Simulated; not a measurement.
# Si2Se2Zr2, r2SCAN: a self-consistent calculation at fixed positions

Program: an electronic-structure code (development build), plane waves with its own PAW datasets. The cell is strained, with displaced atoms. It was generated, and needn't be a real material.

## Input

Lengths are in Å, energies in eV and positions fractional. Keys for the starting density, mixing and convergence are left out.

```yaml
crystal:
  lattice:
    - [3.633935, 0.017018, 0.023087]
    - [0.017018, 3.569743, 0.00509]
    - [0.053258, 0.011742, 8.373664]
  atoms:
    - { symbol: Si, position: [0.988138, 0.970321, 0.007459] }
    - { symbol: Si, position: [0.528038, 0.481951, 0.99832] }
    - { symbol: Se, position: [0.530843, 0.011956, 0.617552] }
    - { symbol: Se, position: [0.020775, 0.47502, 0.385477] }
    - { symbol: Zr, position: [0.520625, 0.003524, 0.255554] }
    - { symbol: Zr, position: [0.002921, 0.501379, 0.759569] }
kpoints:
  mp_grid: { grid: [5, 5, 2], shift: [0.0, 0.5, 0.0] }
magnetization:
  spin_polarized: false
scf:
  occupations: { method: fermi_dirac, width: 0.0167 }
  lower_state_search: "off"
hamiltonian:
  pseudopotentials: { kind: paw }
  xc: r2scan
basis:
  ecutwfc: 500
```

## Result

- Free energy: -20631.2407 eV per cell, -3438.5401 eV per atom (its zero depends on the PAW datasets)
- Energy extrapolated to zero smearing: -20631.2407 eV per cell
- Valence electrons: 64
- k-points at the start of the run: 26
- Spin: not polarised

Electrons near each atom are the smooth valence density's integral over a sphere (radii in Å: Si 1.40, Se 1.40, Zr 1.40). The spheres may overlap, only waves up to 11 Å⁻¹ are summed, and the values aren't ionic charges.

| Atom | Electrons |
|---|---|
| Si 1 | 3.69 |
| Si 2 | 3.68 |
| Se 3 | 15.22 |
| Se 4 | 15.24 |
| Zr 5 | 10.08 |
| Zr 6 | 10.10 |

Long-wave Fourier components of the smooth valence density, as the integral over the cell of the density times exp(-iG·r), in electrons:

| h k l | d, Å | Re | Im |
|---|---|---|---|
| 0 0 1 | 8.373 | -15.4 | 0.08 |
| 0 0 2 | 4.187 | -8.90 | 1.32 |
| 1 0 0 | 3.634 | 0.21 | 2.02 |
| 0 1 0 | 3.570 | 0.09 | -2.77 |
| 1 0 1 | 3.349 | -1.13 | -2.37 |
| 1 0 -1 | 3.318 | 1.96 | 2.09 |
| 0 1 1 | 3.287 | -1.39 | 4.31 |
| 0 1 -1 | 3.280 | 0.23 | -0.09 |
| 0 0 3 | 2.791 | 13.1 | -0.33 |
| 1 0 2 | 2.762 | 3.70 | 20.2 |
| 1 0 -2 | 2.727 | -2.89 | -20.7 |
| 0 1 2 | 2.720 | 0.41 | -20.7 |
| 0 1 -2 | 2.713 | -1.25 | 20.4 |
| 1 1 0 | 2.558 | -27.4 | 3.31 |

This state isn't known to be the ground state.
